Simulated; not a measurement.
# SrO6GeTe, r2SCAN: a self-consistent calculation at fixed positions

Program: an electronic-structure code (development build), plane waves with its own PAW datasets. The cell is strained, with displaced atoms. It was generated, and needn't be a real material.

## Input

Lengths are in Å, energies in eV and positions fractional. Keys for the starting density, mixing and convergence are left out.

```yaml
crystal:
  lattice:
    - [2.624227, 4.568002, 0.022918]
    - [-2.476124, 4.482495, -0.079241]
    - [0.108981, -0.034689, 5.576285]
  atoms:
    - { symbol: Sr, position: [0.996987, 0.979173, 0.999862] }
    - { symbol: O, position: [0.329825, 0.665686, 0.316215] }
    - { symbol: O, position: [0.973914, 0.373404, 0.294149] }
    - { symbol: O, position: [0.566745, 0.007521, 0.294927] }
    - { symbol: O, position: [0.977847, 0.624749, 0.684764] }
    - { symbol: O, position: [0.61901, 0.341561, 0.648732] }
    - { symbol: O, position: [0.398464, 0.979214, 0.702487] }
    - { symbol: Ge, position: [0.625215, 0.687308, 0.542914] }
    - { symbol: Te, position: [0.289813, 0.358307, 0.530676] }
kpoints:
  mp_grid: { grid: [4, 4, 3], shift: [0.5, 0.5, 0.5] }
magnetization:
  spin_polarized: false
scf:
  occupations: { method: gaussian, width: 0.2479 }
  lower_state_search: "off"
hamiltonian:
  pseudopotentials: { kind: paw }
  xc: r2scan
basis:
  ecutwfc: 500
```

## Result

- Free energy: -18262.1225 eV per cell, -2029.1247 eV per atom (its zero depends on the PAW datasets)
- Energy extrapolated to zero smearing: -18262.1225 eV per cell
- Valence electrons: 76
- k-points at the start of the run: 24
- Spin: not polarised

Electrons near each atom are the smooth valence density's integral over a sphere (radii in Å: Sr 1.40, O 0.95, Ge 1.40, Te 1.40). The spheres may overlap, only waves up to 11 Å⁻¹ are summed, and the values aren't ionic charges.

| Atom | Electrons |
|---|---|
| Sr 1 | 7.98 |
| O 2 | 5.68 |
| O 3 | 5.63 |
| O 4 | 5.67 |
| O 5 | 6.01 |
| O 6 | 5.86 |
| O 7 | 6.01 |
| Ge 8 | 14.73 |
| Te 9 | 15.47 |

Long-wave Fourier components of the smooth valence density, as the integral over the cell of the density times exp(-iG·r), in electrons:

| h k l | d, Å | Re | Im |
|---|---|---|---|
| 0 0 1 | 5.573 | -29.4 | 4.36 |
| 1 1 0 | 4.523 | -10.2 | -0.96 |
| 1 0 0 | 4.505 | -9.37 | -3.80 |
| 0 1 0 | 4.377 | -7.51 | 2.61 |
| 1 0 1 | 3.553 | 15.4 | -0.34 |
| 1 1 -1 | 3.535 | 16.0 | 4.28 |
| 0 1 -1 | 3.513 | 18.8 | 1.64 |
| 1 1 1 | 3.489 | 13.7 | -1.48 |
| 1 0 -1 | 3.455 | 18.7 | 5.15 |
| 0 1 1 | 3.376 | 15.9 | -2.43 |
| 0 0 2 | 2.786 | 2.07 | -9.72 |
| 2 1 0 | 2.634 | 11.9 | 4.70 |
| 1 2 0 | 2.558 | 10.7 | -1.01 |
| 1 -1 0 | 2.548 | 3.23 | 4.20 |

This state isn't known to be the ground state.
